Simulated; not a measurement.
# CAlFH2, PBE: a self-consistent calculation at fixed positions

Program: an electronic-structure code (development build), plane waves with its own PAW datasets. The system is an isolated atom, molecule or cluster in a periodic box.

## Input

Lengths are in Å, energies in eV and positions fractional. Keys for the starting density, mixing and convergence are left out.

```yaml
crystal:
  lattice:
    - [12.843592, 0.0, 0.0]
    - [0.0, 12.524067, 0.0]
    - [0.0, 0.0, 11.205038]
  atoms:
    - { symbol: C, position: [0.443997144, 0.472800842, 0.467707547] }
    - { symbol: Al, position: [0.542586786, 0.55174425, 0.525837908] }
    - { symbol: F, position: [0.468217779, 0.37843028, 0.42297814] }
    - { symbol: H, position: [0.369015623, 0.50157271, 0.467585179] }
    - { symbol: H, position: [0.630984377, 0.62156972, 0.57702186] }
kpoints:
  mp_grid: { grid: [1, 1, 1], shift: [0.0, 0.0, 0.0] }
magnetization:
  spin_polarized: false
scf:
  occupations: { method: fermi_dirac }
  lower_state_search: "off"
hamiltonian:
  pseudopotentials: { kind: paw }
  xc: pbe
basis:
  ecutwfc: 420
```

## Result

- Free energy: -1623.4472 eV per cell, -324.6894 eV per atom (its zero depends on the PAW datasets)
- Energy extrapolated to zero smearing: -1623.4465 eV per cell
- Valence electrons: 16
- k-points at the start of the run: 1
- Spin: not polarised

Electrons near each atom are the smooth valence density's integral over a sphere (radii in Å: C 1.06, Al 1.40, F 0.96, H 0.66). The spheres may overlap, only waves up to 11 Å⁻¹ are summed, and the values aren't ionic charges.

| Atom | Electrons |
|---|---|
| C 1 | 4.76 |
| Al 2 | 2.55 |
| F 3 | 6.86 |
| H 4 | 0.95 |
| H 5 | 0.67 |

Long-wave Fourier components of the smooth valence density, as its integral over the cell times exp(-iG·r), in electrons:

| h k l | d, Å | Re | Im |
|---|---|---|---|
| 1 0 0 | 12.844 | -14.4 | -2.07 |
| 0 1 0 | 12.524 | -13.0 | -4.01 |
| 0 0 1 | 11.205 | -14.2 | -3.38 |
| 1 1 0 | 8.967 | 9.76 | 6.05 |
| 1 -1 0 | 8.967 | 13.6 | -2.21 |
| 1 0 1 | 8.443 | 11.3 | 5.29 |
| 1 0 -1 | 8.443 | 14.2 | -1.39 |
| 0 1 1 | 8.351 | 8.91 | 6.09 |
| 0 1 -1 | 8.351 | 14.3 | 0.96 |
| 1 1 1 | 7.001 | -5.09 | -7.77 |
| 1 1 -1 | 7.001 | -12.4 | -3.10 |
| 1 -1 1 | 7.001 | -13.4 | -0.89 |
| 1 -1 -1 | 7.001 | -10.7 | 4.51 |
| 2 0 0 | 6.422 | 10.5 | 3.95 |

This state isn't known to be the ground state.
